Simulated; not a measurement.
# Co4Y2, PBE: a self-consistent calculation at fixed positions

Program: an electronic-structure code (development build), plane waves with its own PAW datasets. The cell is disordered. It was generated, and needn't be a real material.

## Input

Lengths are in Å, energies in eV and positions fractional. Keys for the starting density, mixing and convergence are left out.

```yaml
crystal:
  lattice:
    - [4.930737, -0.231108, 0.517211]
    - [0.152219, 5.528234, 0.344051]
    - [1.043472, -0.141017, 4.107864]
  atoms:
    - { symbol: Co, position: [0.209668, 0.28536, 0.632954] }
    - { symbol: Co, position: [0.442175, 0.421706, 0.994042] }
    - { symbol: Co, position: [0.776141, 0.011198, 0.848244] }
    - { symbol: Co, position: [0.589176, 0.777947, 0.392452] }
    - { symbol: "Y", position: [0.815147, 0.324508, 0.320638] }
    - { symbol: "Y", position: [0.208974, 0.870317, 0.065293] }
kpoints:
  mp_grid: { grid: [4, 3, 5], shift: [0.0, 0.0, 0.5] }
magnetization:
  spin_polarized: false
scf:
  occupations: { method: fermi_dirac }
  lower_state_search: "off"
hamiltonian:
  pseudopotentials: { kind: paw }
  xc: pbe
basis:
  ecutwfc: 420
```

## Result

- Free energy: -28199.6090 eV per cell, -4699.9348 eV per atom (its zero depends on the PAW datasets)
- Energy extrapolated to zero smearing: -28199.3695 eV per cell
- Valence electrons: 90
- k-points at the start of the run: 31
- Spin: not polarised

Electrons near each atom are the smooth valence density's integral over a sphere (radii in Å: Co 1.39, Y 1.40). The spheres may overlap, only waves up to 11 Å⁻¹ are summed, and the values aren't ionic charges.

| Atom | Electrons |
|---|---|
| Co 1 | 16.55 |
| Co 2 | 16.55 |
| Co 3 | 16.62 |
| Co 4 | 16.46 |
| Y 5 | 9.09 |
| Y 6 | 8.98 |

Long-wave Fourier components of the smooth valence density, as its integral over the cell times exp(-iG·r), in electrons:

| h k l | d, Å | Re | Im |
|---|---|---|---|
| 0 1 0 | 5.536 | 3.09 | -9.66 |
| 1 0 0 | 4.653 | -15.3 | 2.55 |
| 0 0 1 | 3.974 | 5.20 | 4.76 |
| 1 0 1 | 3.729 | 2.12 | 6.20 |
| 1 -1 0 | 3.609 | 22.5 | 25.1 |
| 1 1 0 | 3.517 | -1.20 | 5.20 |
| 0 1 1 | 3.292 | 16.6 | 5.30 |
| 0 1 -1 | 3.168 | -14.6 | -9.58 |
| 1 1 1 | 3.118 | 7.35 | 17.6 |
| 1 -1 1 | 3.068 | -7.57 | 1.40 |
| 0 2 0 | 2.768 | -6.71 | 26.2 |
| 1 0 -1 | 2.607 | -8.74 | -7.94 |
| 1 -2 0 | 2.407 | -6.87 | 19.3 |
| 2 0 1 | 2.405 | -0.69 | 3.24 |

This state isn't known to be the ground state.
